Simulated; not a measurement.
# PrBe2Si2, PBE: a self-consistent calculation at fixed positions

Program: an electronic-structure code (development build), plane waves with its own PAW datasets. The cell is a known structure type with other elements put in, then strained and with its atoms displaced. It was generated, and needn't be a real material.

## Input

Lengths are in Å, energies in eV and positions fractional. Keys for the starting density, mixing and convergence are left out.

```yaml
crystal:
  lattice:
    - [0.011999, 3.813975, 0.004977]
    - [3.928324, 0.011999, -0.018129]
    - [1.99188, 1.907024, -4.661572]
  atoms:
    - { symbol: Pr, position: [0.005977, 0.02481, 0.009213] }
    - { symbol: Be, position: [0.673917, 0.239391, 0.548311] }
    - { symbol: Be, position: [0.322924, 0.741692, 0.469049] }
    - { symbol: Si, position: [0.398615, 0.351829, 0.214736] }
    - { symbol: Si, position: [0.645398, 0.634005, 0.720978] }
kpoints:
  mp_grid: { grid: [5, 5, 4], shift: [0.0, 0.0, 0.5] }
magnetization:
  spin_polarized: false
scf:
  occupations: { method: fermi_dirac }
  lower_state_search: "off"
hamiltonian:
  pseudopotentials: { kind: paw }
  xc: pbe
basis:
  ecutwfc: 420
```

## Result

- Free energy: -8392.3289 eV per cell, -1678.4658 eV per atom (its zero depends on the PAW datasets)
- Energy extrapolated to zero smearing: -8392.1672 eV per cell
- Valence electrons: 25
- k-points at the start of the run: 50
- Spin: not polarised

Electrons near each atom are the smooth valence density's integral over a sphere (radii in Å: Pr 1.40, Be 1.31, Si 1.40). The spheres may overlap, only waves up to 11 Å⁻¹ are summed, and the values aren't ionic charges.

| Atom | Electrons |
|---|---|
| Pr 1 | 10.68 |
| Be 2 | 2.31 |
| Be 3 | 2.32 |
| Si 4 | 3.75 |
| Si 5 | 3.88 |

Long-wave Fourier components of the smooth valence density, as its integral over the cell times exp(-iG·r), in electrons:

| h k l | d, Å | Re | Im |
|---|---|---|---|
| 0 0 1 | 4.655 | 6.61 | -0.37 |
| 0 1 1 | 3.631 | 4.79 | -2.25 |
| 0 1 0 | 3.607 | 4.86 | -1.23 |
| 1 0 0 | 3.533 | 3.76 | 0.06 |
| 1 0 1 | 3.526 | 4.96 | -0.85 |
| 1 1 1 | 2.745 | 5.32 | -1.01 |
| 1 -1 0 | 2.728 | 5.43 | 0.32 |
| 0 1 2 | 2.446 | 3.96 | -0.74 |
| 0 1 -1 | 2.424 | 4.38 | -0.53 |
| 1 0 -1 | 2.410 | 4.81 | -0.09 |
| 1 0 2 | 2.404 | 4.34 | -0.40 |
| 1 1 2 | 2.369 | 4.07 | -1.11 |
| 1 -1 -1 | 2.362 | 4.01 | 0.57 |
| 1 1 0 | 2.360 | 3.90 | -0.67 |

This state isn't known to be the ground state.
